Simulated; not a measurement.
# NpO2, PBE +U: a self-consistent calculation at fixed positions

Program: an electronic-structure code (development build), plane waves with its own PAW datasets. The cell is a known structure type with other elements put in, at an estimated volume. It was generated, and needn't be a real material.

## Input

Lengths are in Å, energies in eV and positions fractional. Keys for the starting density, mixing and convergence are left out.

```yaml
crystal:
  lattice:
    - [0.0, 2.72935547, 2.72935547]
    - [2.72935547, 0.0, 2.72935547]
    - [2.72935547, 2.72935547, 0.0]
  atoms:
    - { symbol: Np, position: [0.0, 0.0, 0.0], spin: 3.0 }
    - { symbol: O, position: [0.25, 0.25, 0.25] }
    - { symbol: O, position: [0.75, 0.75, 0.75] }
kpoints:
  mp_grid: { grid: [6, 6, 6], shift: [0.0, 0.0, 0.0] }
magnetization:
  spin_polarized: true
scf:
  occupations: { method: fermi_dirac }
hamiltonian:
  pseudopotentials: { kind: paw }
  xc: pbe
  hubbard:
    sites: [{ species: Np, l: f, u_eff: 5.31 }]
    projectors: all-electron-ortho-atomic
basis:
  ecutwfc: 420
```

## Result

- Free energy: -15701.9897 eV per cell, -5233.9966 eV per atom (its zero depends on the PAW datasets)
- Energy extrapolated to zero smearing: -15701.9897 eV per cell
- Valence electrons: 27
- k-points at the start of the run: 112 (the crystal's symmetry wasn't imposed)
- Spin: collinear
- Total spin moment of the cell: about 3.0 μB

Electrons near each atom are the smooth valence density's integral over a sphere (radii in Å: Np 1.40, O 0.95). The spheres may overlap, only waves up to 11 Å⁻¹ are summed, and the values aren't ionic charges. The spin moments are the program's own, from other spheres that don't overlap.

| Atom | Electrons | Spin moment, μB |
|---|---|---|
| Np 1 | 11.99 | 2.71 |
| O 2 | 5.75 | -0.02 |
| O 3 | 5.75 | -0.02 |

Eigenvalues of the Hubbard occupation matrices (spin up; spin down):

- Np 1 5f: 0.05 0.05 0.05 0.13 1.00 1.00 1.00; 0.02 0.02 0.02 0.04 0.04 0.04 0.10

Long-wave Fourier components of the smooth valence density, as the integral over the cell of the density times exp(-iG·r), in electrons:

| h k l | d, Å | Re | Im |
|---|---|---|---|
| 0 0 1 | 3.152 | 6.94 | 0.00 |
| 0 1 0 | 3.152 | 6.94 | 0.00 |
| 1 0 0 | 3.152 | 6.94 | 0.00 |
| 1 1 1 | 3.152 | 6.94 | 0.00 |
| 0 1 1 | 2.729 | -2.97 | 0.00 |
| 1 0 1 | 2.729 | -2.97 | 0.00 |
| 1 1 0 | 2.729 | -2.97 | 0.00 |
| 1 2 1 | 1.930 | 8.35 | 0.00 |
| 2 1 1 | 1.930 | 8.35 | 0.00 |
| 0 1 -1 | 1.930 | 8.35 | 0.00 |
| 1 0 -1 | 1.930 | 8.35 | 0.00 |
| 1 1 2 | 1.930 | 8.35 | 0.00 |
| 1 -1 0 | 1.930 | 8.35 | 0.00 |
| 0 1 2 | 1.646 | 1.38 | 0.00 |

This state isn't known to be the ground state. An open f shell has many self-consistent states, and a run often ends in a higher one.
